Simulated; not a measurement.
# Np2S2O2, r2SCAN with spin-orbit coupling: a self-consistent calculation at fixed positions

Program: an electronic-structure code (development build), plane waves with its own PAW datasets. The cell matches entry 1563679 of the Crystallography Open Database, at 1.024 times its volume per atom.

## Input

Lengths are in Å, energies in eV and positions fractional. Keys for the starting density, mixing and convergence are left out.

```yaml
crystal:
  lattice:
    - [3.838475, 0.0, 0.0]
    - [0.0, 3.838475, 0.0]
    - [0.0, 0.0, 6.700904]
  atoms:
    - { symbol: Np, position: [0.25, 0.25, 0.20055] }
    - { symbol: Np, position: [0.75, 0.75, 0.79945] }
    - { symbol: S, position: [0.25, 0.25, 0.635] }
    - { symbol: S, position: [0.75, 0.75, 0.365] }
    - { symbol: O, position: [0.75, 0.25, 0.0] }
    - { symbol: O, position: [0.25, 0.75, 0.0] }
kpoints:
  mp_grid: { grid: [5, 5, 3], shift: [0.0, 0.0, 0.0] }
magnetization:
  noncollinear: true
  spin_orbit: true
scf:
  occupations: { method: fermi_dirac }
hamiltonian:
  pseudopotentials: { kind: paw_fr }
  xc: r2scan
basis:
  ecutwfc: 500
```

## Result

- Free energy: -32044.1123 eV per cell, -5340.6854 eV per atom (its zero depends on the PAW datasets)
- Energy extrapolated to zero smearing: -32043.8466 eV per cell
- Valence electrons: 54
- k-points at the start of the run: 12
- Spin: spinor wavefunctions, with every site's spin moment under 0.01 μB

Electrons near each atom are the smooth valence density's integral over a sphere (radii in Å: Np 1.40, S 1.32, O 0.95). The spheres may overlap, only waves up to 11 Å⁻¹ are summed, and the values aren't ionic charges.

| Atom | Electrons |
|---|---|
| Np 1 | 11.94 |
| Np 2 | 11.94 |
| S 3 | 5.42 |
| S 4 | 5.42 |
| O 5 | 5.76 |
| O 6 | 5.76 |

Long-wave Fourier components of the smooth valence density, as the integral over the cell of the density times exp(-iG·r), in electrons:

| h k l | d, Å | Re | Im |
|---|---|---|---|
| 0 0 1 | 6.701 | 12.0 | 0.00 |
| 0 0 2 | 3.350 | -3.39 | 0.00 |
| 0 1 1 | 3.331 | -9.34 | 0.00 |
| 0 1 -1 | 3.331 | 9.34 | 0.00 |
| 1 0 1 | 3.331 | -9.34 | 0.00 |
| 1 0 -1 | 3.331 | 9.34 | 0.00 |
| 1 1 0 | 2.714 | -7.03 | 0.00 |
| 1 -1 0 | 2.714 | 7.03 | 0.00 |
| 0 1 2 | 2.524 | -9.33 | 0.00 |
| 0 1 -2 | 2.524 | 9.33 | 0.00 |
| 1 0 2 | 2.524 | -9.33 | 0.00 |
| 1 0 -2 | 2.524 | 9.33 | 0.00 |
| 1 1 1 | 2.516 | 7.39 | 0.00 |
| 1 1 -1 | 2.516 | 7.39 | 0.00 |

A later search on this cell and these settings reached a state 480 meV per atom lower, so the state above isn't the ground state. An open f shell has many self-consistent states, and a run often ends in a higher one.
